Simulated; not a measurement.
# CuZr2Sb3, a composed functional: a self-consistent calculation at fixed positions

Program: an electronic-structure code (development build), plane waves with its own PAW datasets. The cell is strained, with displaced atoms. It was generated, and needn't be a real material.

## Input

Lengths are in Å, energies in eV and positions fractional. Keys for the starting density, mixing and convergence are left out.

```yaml
crystal:
  lattice:
    - [3.917691, -0.016601, 0.066045]
    - [-0.016601, 4.027943, -0.007279]
    - [0.145772, -0.016065, 8.719886]
  atoms:
    - { symbol: Cu, position: [0.986496, 0.971945, 0.989327], spin: 1.0 }
    - { symbol: Zr, position: [0.99668, 0.524454, 0.742411] }
    - { symbol: Zr, position: [0.48491, 0.971638, 0.254607] }
    - { symbol: Sb, position: [0.554108, 0.488621, 0.001242] }
    - { symbol: Sb, position: [0.034572, 0.557227, 0.359022] }
    - { symbol: Sb, position: [0.477595, 0.984104, 0.624743] }
kpoints:
  mp_grid: { grid: [3, 3, 1], shift: [0, 0, 0] }
magnetization:
  spin_polarized: true
scf:
  occupations: { method: fermi_dirac }
hamiltonian:
  pseudopotentials: { kind: paw }
  xc: { preset: r2scan0, exx: 0.189 }
basis:
  ecutwfc: 500
```

## Result

The hybrid ran on the mesh above. Its free energy and density were then corrected to a 5×5×2 mesh, by adding the change that an r2SCAN run showed between the two meshes.

- Free energy: -34518.0810 eV per cell, -5753.0135 eV per atom (its zero depends on the PAW datasets)
- Valence electrons: 88
- k-points at the start of the run: 5
- Spin: collinear
- Total spin moment of the cell: about 0.6 μB

Electrons near each atom are the smooth valence density's integral over a sphere (radii in Å: Cu 1.40, Zr 1.40, Sb 1.40). The spheres may overlap, only waves up to 11 Å⁻¹ are summed, and the values aren't ionic charges. The spin moments are the program's own, from other spheres that don't overlap.

| Atom | Electrons | Spin moment, μB |
|---|---|---|
| Cu 1 | 18.51 | 0.10 |
| Zr 2 | 9.93 | 0.13 |
| Zr 3 | 10.00 | 0.05 |
| Sb 4 | 13.30 | 0.06 |
| Sb 5 | 13.29 | 0.00 |
| Sb 6 | 13.22 | -0.01 |

Long-wave Fourier components of the smooth valence density, as its integral over the cell times exp(-iG·r), in electrons:

| h k l | d, Å | Re | Im |
|---|---|---|---|
| 0 0 1 | 8.716 | 12.7 | 0.17 |
| 0 0 2 | 4.358 | 9.16 | 1.53 |
| 0 1 0 | 4.028 | 5.67 | 9.63 |
| 1 0 0 | 3.916 | 5.74 | 0.58 |
| 0 1 -1 | 3.661 | 2.07 | -2.83 |
| 0 1 1 | 3.651 | 6.28 | 0.70 |
| 1 0 1 | 3.618 | 5.11 | 7.53 |
| 1 0 -1 | 3.528 | 8.30 | 6.86 |
| 0 1 -2 | 2.963 | 9.63 | 13.2 |
| 1 0 2 | 2.963 | 4.85 | 23.4 |
| 0 1 2 | 2.953 | 4.57 | -14.6 |
| 0 0 3 | 2.905 | 37.8 | 4.84 |
| 1 0 -2 | 2.865 | 3.92 | -13.0 |
| 1 -1 0 | 2.819 | -5.54 | -6.71 |

This state isn't known to be the ground state.
